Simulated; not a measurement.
# Ge2ThRu2, PBE: a self-consistent calculation at fixed positions

Program: an electronic-structure code (development build), plane waves with its own PAW datasets. The cell is strained, with displaced atoms. It was generated, and needn't be a real material.

## Input

Lengths are in Å, energies in eV and positions fractional. Keys for the starting density, mixing and convergence are left out.

```yaml
crystal:
  lattice:
    - [-0.002492, 4.225358, -0.002205]
    - [4.220536, -0.002492, -0.011062]
    - [2.121918, 2.114004, -4.931418]
  atoms:
    - { symbol: Ge, position: [0.396481, 0.408888, 0.223841] }
    - { symbol: Ge, position: [0.659101, 0.645028, 0.739054] }
    - { symbol: Th, position: [0.945125, 0.041067, 0.978393] }
    - { symbol: Ru, position: [0.727894, 0.21502, 0.504591] }
    - { symbol: Ru, position: [0.301378, 0.700066, 0.48322] }
kpoints:
  mp_grid: { grid: [5, 5, 4], shift: [0.0, 0.0, 0.5] }
magnetization:
  spin_polarized: false
scf:
  occupations: { method: fermi_dirac }
  lower_state_search: "off"
hamiltonian:
  pseudopotentials: { kind: paw }
  xc: pbe
basis:
  ecutwfc: 420
```

## Result

- Free energy: -33582.6601 eV per cell, -6716.5320 eV per atom (its zero depends on the PAW datasets)
- Energy extrapolated to zero smearing: -33582.6081 eV per cell
- Valence electrons: 72
- k-points at the start of the run: 50
- Spin: not polarised

Electrons near each atom are the smooth valence density's integral over a sphere (radii in Å: Ge 1.40, Th 1.40, Ru 1.40). The spheres may overlap, only waves up to 11 Å⁻¹ are summed, and the values aren't ionic charges.

| Atom | Electrons |
|---|---|
| Ge 1 | 13.68 |
| Ge 2 | 13.75 |
| Th 3 | 8.60 |
| Ru 4 | 15.46 |
| Ru 5 | 15.49 |

Long-wave Fourier components of the smooth valence density, as the integral over the cell of the density times exp(-iG·r), in electrons:

| h k l | d, Å | Re | Im |
|---|---|---|---|
| 0 0 1 | 4.925 | -17.6 | 0.17 |
| 0 1 1 | 3.887 | -7.18 | 0.90 |
| 1 0 1 | 3.885 | -7.79 | 3.55 |
| 1 0 0 | 3.882 | -14.6 | 5.14 |
| 0 1 0 | 3.872 | -11.4 | 0.91 |
| 1 -1 0 | 2.988 | 4.96 | 8.66 |
| 1 1 1 | 2.984 | 3.72 | -7.64 |
| 0 1 2 | 2.598 | 11.7 | -0.25 |
| 1 0 2 | 2.594 | 11.3 | 2.21 |
| 1 0 -1 | 2.591 | 19.4 | -3.61 |
| 0 1 -1 | 2.585 | 12.9 | -4.29 |
| 1 -1 -1 | 2.558 | 15.9 | -4.79 |
| 1 1 2 | 2.557 | 19.8 | 4.84 |
| 1 -1 1 | 2.551 | 19.3 | -3.12 |

This state isn't known to be the ground state.
